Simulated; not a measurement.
# Cd2O2Cl2H2, a composed functional: a self-consistent calculation at fixed positions

Program: an electronic-structure code (development build), plane waves with its own PAW datasets. The cell is strained, with displaced atoms. It was generated, and needn't be a real material.

## Input

Lengths are in Å, energies in eV and positions fractional. Keys for the starting density, mixing and convergence are left out.

```yaml
crystal:
  lattice:
    - [3.712223, 0.048462, 0.007767]
    - [-1.814143, 3.15048, 0.009351]
    - [0.021681, 0.042658, 10.193294]
  atoms:
    - { symbol: Cd, position: [0.347106, 0.70426, 0.006714] }
    - { symbol: Cd, position: [0.645333, 0.325597, 0.516637] }
    - { symbol: O, position: [0.011006, 0.983362, 0.085242] }
    - { symbol: O, position: [0.99717, 0.996727, 0.582814] }
    - { symbol: Cl, position: [0.343867, 0.643751, 0.354142] }
    - { symbol: Cl, position: [0.668539, 0.335719, 0.837426] }
    - { symbol: H, position: [0.989592, 0.987538, 0.169866] }
    - { symbol: H, position: [0.983278, 0.012007, 0.67397] }
kpoints:
  mp_grid: { grid: [4, 4, 1], shift: [0, 0, 0] }
magnetization:
  spin_polarized: false
scf:
  occupations: { method: fermi_dirac }
hamiltonian:
  pseudopotentials: { kind: paw }
  xc:
    exchange: pbe
    correlation: pbe
    exx: { coeff: 0.373, omega: 0.163 }
basis:
  ecutwfc: 420
```

## Result

The hybrid ran on the mesh above. Its free energy and density were then corrected to a 6×6×2 mesh, by adding the change that a PBE run showed between the two meshes.

- Free energy: -19851.0358 eV per cell, -2481.3795 eV per atom (its zero depends on the PAW datasets)
- Valence electrons: 68
- k-points at the start of the run: 10
- Spin: not polarised

Electrons near each atom are the smooth valence density's integral over a sphere (radii in Å: Cd 1.40, O 0.95, Cl 1.28, H 0.66). The spheres may overlap, only waves up to 11 Å⁻¹ are summed, and the values aren't ionic charges.

| Atom | Electrons |
|---|---|
| Cd 1 | 18.61 |
| Cd 2 | 18.66 |
| O 3 | 5.98 |
| O 4 | 5.93 |
| Cl 5 | 6.28 |
| Cl 6 | 6.26 |
| H 7 | 1.36 |
| H 8 | 1.15 |

Long-wave Fourier components of the smooth valence density, as its integral over the cell times exp(-iG·r), in electrons:

| h k l | d, Å | Re | Im |
|---|---|---|---|
| 0 0 1 | 10.193 | -0.55 | 1.50 |
| 0 0 2 | 5.096 | 34.2 | -5.40 |
| 0 0 3 | 3.398 | 0.06 | 1.34 |
| 1 0 0 | 3.241 | -10.2 | -0.39 |
| 0 1 0 | 3.174 | -4.18 | 1.27 |
| 1 -1 0 | 3.168 | -7.23 | -2.14 |
| 1 0 1 | 3.096 | -6.23 | -19.3 |
| 1 0 -1 | 3.082 | 7.75 | -18.3 |
| 0 1 1 | 3.037 | 9.63 | 21.7 |
| 1 -1 -1 | 3.026 | -9.63 | 19.3 |
| 1 -1 1 | 3.025 | 3.54 | 17.4 |
| 0 1 -1 | 3.023 | -4.21 | 22.3 |
| 1 0 2 | 2.745 | -8.81 | -10.3 |
| 1 0 -2 | 2.725 | -11.1 | 7.79 |

This state isn't known to be the ground state.
